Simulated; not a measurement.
# PbTiO3, a composed functional: a self-consistent calculation at fixed positions

Program: an electronic-structure code (development build), plane waves with its own PAW datasets. The cell matches entry 2107528 of the Crystallography Open Database, at 1.018 times its volume per atom.

## Input

Lengths are in Å, energies in eV and positions fractional. Keys for the starting density, mixing and convergence are left out.

```yaml
crystal:
  lattice:
    - [3.973353, 0.0, 0.0]
    - [0.0, 3.973353, 0.0]
    - [0.0, 0.0, 4.039537]
  atoms:
    - { symbol: Pb, position: [0.0, 0.0, 0.0], spin: 0.0 }
    - { symbol: Ti, position: [0.5, 0.5, 0.523], spin: 1.0 }
    - { symbol: O, position: [0.5, 0.5, 0.061], spin: 0.0 }
    - { symbol: O, position: [0.5, 0.0, 0.563], spin: 0.0 }
    - { symbol: O, position: [0.0, 0.5, 0.563], spin: 0.0 }
kpoints:
  mp_grid: { grid: [3, 3, 3], shift: [0, 0, 0] }
magnetization:
  spin_polarized: true
scf:
  occupations: { method: fermi_dirac, width: 0.0483 }
hamiltonian:
  pseudopotentials: { kind: paw }
  xc: { exchange: pbe, correlation: pbe, exx: { coeff: 0.333 } }
basis:
  ecutwfc: 420
```

## Result

The hybrid ran on the mesh above. Its free energy and density were then corrected to a 5×5×5 mesh, by adding the change that a PBE run showed between the two meshes.

- Free energy: -16112.3134 eV per cell, -3222.4627 eV per atom (its zero depends on the PAW datasets)
- Valence electrons: 44
- k-points at the start of the run: 6
- Spin: collinear, with every site's spin moment under 0.01 μB

Electrons near each atom are the smooth valence density's integral over a sphere (radii in Å: Pb 1.40, Ti 1.40, O 0.95). The spheres may overlap, only waves up to 11 Å⁻¹ are summed, and the values aren't ionic charges.

| Atom | Electrons |
|---|---|
| Pb 1 | 11.72 |
| Ti 2 | 11.64 |
| O 3 | 5.73 |
| O 4 | 5.74 |
| O 5 | 5.74 |

Long-wave Fourier components of the smooth valence density, as its integral over the cell times exp(-iG·r), in electrons:

| h k l | d, Å | Re | Im |
|---|---|---|---|
| 0 0 1 | 4.040 | -3.80 | 3.25 |
| 0 1 0 | 3.973 | -4.30 | 0.00 |
| 1 0 0 | 3.973 | -4.30 | 0.00 |
| 0 1 1 | 2.833 | 9.62 | 0.67 |
| 0 1 -1 | 2.833 | 9.62 | -0.67 |
| 1 0 1 | 2.833 | 9.62 | 0.67 |
| 1 0 -1 | 2.833 | 9.62 | -0.67 |
| 1 1 0 | 2.810 | 9.26 | 0.00 |
| 1 -1 0 | 2.810 | 9.26 | 0.00 |
| 1 1 1 | 2.307 | 10.0 | -3.41 |
| 1 1 -1 | 2.307 | 10.0 | 3.41 |
| 1 -1 1 | 2.307 | 10.0 | -3.41 |
| 1 -1 -1 | 2.307 | 10.0 | 3.41 |
| 0 0 2 | 2.020 | 15.5 | -7.94 |

This state isn't known to be the ground state.
